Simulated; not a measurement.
# Bi2N4Dy4, PBE +U: a self-consistent calculation at fixed positions

Program: an electronic-structure code (development build), plane waves with its own PAW datasets. The cell is a known structure type with other elements put in, at an estimated volume. It was generated, and needn't be a real material.

## Input

Lengths are in Å, energies in eV and positions fractional. Keys for the starting density, mixing and convergence are left out.

```yaml
crystal:
  lattice:
    - [3.94677749, 3.94677749, 0.0]
    - [-3.94677749, 3.94677749, 0.0]
    - [1.97338875, 1.97338875, -6.5957197]
  atoms:
    - { symbol: Bi, position: [0.0, 0.0, 0.0] }
    - { symbol: Bi, position: [0.5, 0.5, 0.0] }
    - { symbol: "N", position: [0.0, 0.25, 0.5] }
    - { symbol: "N", position: [0.5, 0.75, 0.5] }
    - { symbol: "N", position: [0.0, 0.75, 0.5] }
    - { symbol: "N", position: [0.5, 0.25, 0.5] }
    - { symbol: Dy, position: [0.344, 0.0, 0.312] }
    - { symbol: Dy, position: [0.844, 0.5, 0.312] }
    - { symbol: Dy, position: [0.156, 0.5, 0.688] }
    - { symbol: Dy, position: [0.656, 0.0, 0.688] }
kpoints:
  mp_grid: { grid: [4, 3, 3], shift: [0.0, 0.0, 0.5] }
magnetization:
  spin_polarized: true
scf:
  occupations: { method: gaussian, width: 0.1738 }
hamiltonian:
  pseudopotentials: { kind: paw }
  xc: pbe
  hubbard:
    projectors: all-electron-ortho-atomic
    sites: [{ species: Dy, l: f, u: 3.13, j: 0.86 }]
basis:
  ecutwfc: 420
```

## Result

- Free energy: -68757.3325 eV per cell, -6875.7333 eV per atom (its zero depends on the PAW datasets)
- Energy extrapolated to zero smearing: -68757.2626 eV per cell
- Valence electrons: 130
- k-points at the start of the run: 14
- Spin: collinear
- Total spin moment of the cell: about 18.1 μB

Electrons near each atom are the smooth valence density's integral over a sphere (radii in Å: Bi 1.40, N 1.02, Dy 1.40). The spheres may overlap, only waves up to 11 Å⁻¹ are summed, and the values aren't ionic charges. The spin moments are the program's own, from other spheres that don't overlap.

| Atom | Electrons | Spin moment, μB |
|---|---|---|
| Bi 1 | 12.84 | -0.12 |
| Bi 2 | 12.84 | -0.12 |
| N 3 | 4.71 | -0.27 |
| N 4 | 4.71 | -0.27 |
| N 5 | 4.71 | -0.27 |
| N 6 | 4.71 | -0.27 |
| Dy 7 | 17.88 | 4.82 |
| Dy 8 | 17.88 | 4.82 |
| Dy 9 | 17.88 | 4.82 |
| Dy 10 | 17.88 | 4.82 |

Long-wave Fourier components of the smooth valence density, as its integral over the cell times exp(-iG·r), in electrons:

| h k l | d, Å | Re | Im |
|---|---|---|---|
| 0 0 1 | 6.596 | -20.1 | 0.00 |
| 1 1 0 | 3.781 | -12.6 | 0.00 |
| 1 1 1 | 3.781 | -12.6 | 0.00 |
| 1 -1 0 | 3.781 | -12.6 | 0.00 |
| 1 -1 1 | 3.781 | -12.6 | 0.00 |
| 0 0 2 | 3.298 | -5.76 | 0.00 |
| 1 1 2 | 2.937 | 63.8 | 0.00 |
| 1 1 -1 | 2.937 | 63.8 | 0.00 |
| 1 -1 2 | 2.937 | 63.8 | 0.00 |
| 1 -1 -1 | 2.937 | 63.8 | 0.00 |
| 0 2 0 | 2.791 | 49.0 | 0.00 |
| 2 0 1 | 2.791 | 48.9 | 0.00 |
| 0 2 1 | 2.570 | 7.96 | 0.00 |
| 0 2 -1 | 2.570 | 7.96 | 0.00 |

This state isn't known to be the ground state. An open f shell has many self-consistent states, and a run often ends in a higher one.
